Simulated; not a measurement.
# Mg4F8, r2SCAN: a self-consistent calculation at fixed positions

Program: an electronic-structure code (development build), plane waves with its own PAW datasets. The cell is a known structure type with other elements put in, at an estimated volume, with no exact symmetry. It was generated, and needn't be a real material.

## Input

Lengths are in Å, energies in eV and positions fractional. Keys for the starting density, mixing and convergence are left out.

```yaml
crystal:
  lattice:
    - [4.69148708, 0.00420108, 9.9e-07]
    - [0.00420108, 4.69478333, 0.00234008]
    - [9.9e-07, 0.00234008, 4.69762916]
  atoms:
    - { symbol: Mg, position: [0.971758, 0.001906, 0.997041] }
    - { symbol: Mg, position: [0.5354, 0.002329, 0.510563] }
    - { symbol: Mg, position: [0.504185, 0.501962, 0.054283] }
    - { symbol: Mg, position: [0.036013, 0.526479, 0.492617] }
    - { symbol: F, position: [0.373114, 0.33956, 0.367991] }
    - { symbol: F, position: [0.140086, 0.645101, 0.837328] }
    - { symbol: F, position: [0.899975, 0.13747, 0.682563] }
    - { symbol: F, position: [0.630638, 0.826678, 0.155099] }
    - { symbol: F, position: [0.657499, 0.653197, 0.685331] }
    - { symbol: F, position: [0.834764, 0.337975, 0.150431] }
    - { symbol: F, position: [0.163838, 0.903402, 0.348229] }
    - { symbol: F, position: [0.373982, 0.144037, 0.821147] }
kpoints:
  mp_grid: { grid: [4, 4, 4], shift: [0.5, 0.5, 0.5] }
magnetization:
  spin_polarized: false
scf:
  occupations: { method: fermi_dirac }
  lower_state_search: "off"
hamiltonian:
  pseudopotentials: { kind: paw }
  xc: r2scan
basis:
  ecutwfc: 500
```

## Result

- Free energy: -14202.0715 eV per cell, -1183.5060 eV per atom (its zero depends on the PAW datasets)
- Energy extrapolated to zero smearing: -14202.0715 eV per cell
- Valence electrons: 96
- k-points at the start of the run: 32
- Spin: not polarised

Electrons near each atom are the smooth valence density's integral over a sphere (radii in Å: Mg 1.40, F 0.96). The spheres may overlap, only waves up to 11 Å⁻¹ are summed, and the values aren't ionic charges.

| Atom | Electrons |
|---|---|
| Mg 1 | 11.16 |
| Mg 2 | 10.79 |
| Mg 3 | 11.30 |
| Mg 4 | 10.19 |
| F 5 | 6.91 |
| F 6 | 6.87 |
| F 7 | 6.92 |
| F 8 | 6.92 |
| F 9 | 6.85 |
| F 10 | 6.89 |
| F 11 | 6.85 |
| F 12 | 6.86 |

Long-wave Fourier components of the smooth valence density, as its integral over the cell times exp(-iG·r), in electrons:

| h k l | d, Å | Re | Im |
|---|---|---|---|
| 0 0 1 | 4.698 | -0.15 | 0.24 |
| 0 1 0 | 4.695 | 2.16 | 0.09 |
| 1 0 0 | 4.691 | -1.23 | 1.39 |
| 0 1 1 | 3.322 | -1.87 | 3.32 |
| 1 1 0 | 3.321 | 0.74 | 1.64 |
| 1 0 -1 | 3.320 | 0.05 | 0.99 |
| 1 0 1 | 3.320 | 0.60 | 9.19 |
| 0 1 -1 | 3.319 | -0.46 | -2.07 |
| 1 -1 0 | 3.316 | 2.68 | 1.26 |
| 1 1 1 | 2.713 | 17.3 | -7.67 |
| 1 1 -1 | 2.711 | 22.0 | 0.29 |
| 1 -1 -1 | 2.710 | 17.4 | 3.13 |
| 1 -1 1 | 2.708 | 15.4 | -0.30 |
| 0 0 2 | 2.349 | 7.05 | -2.86 |

This state isn't known to be the ground state.
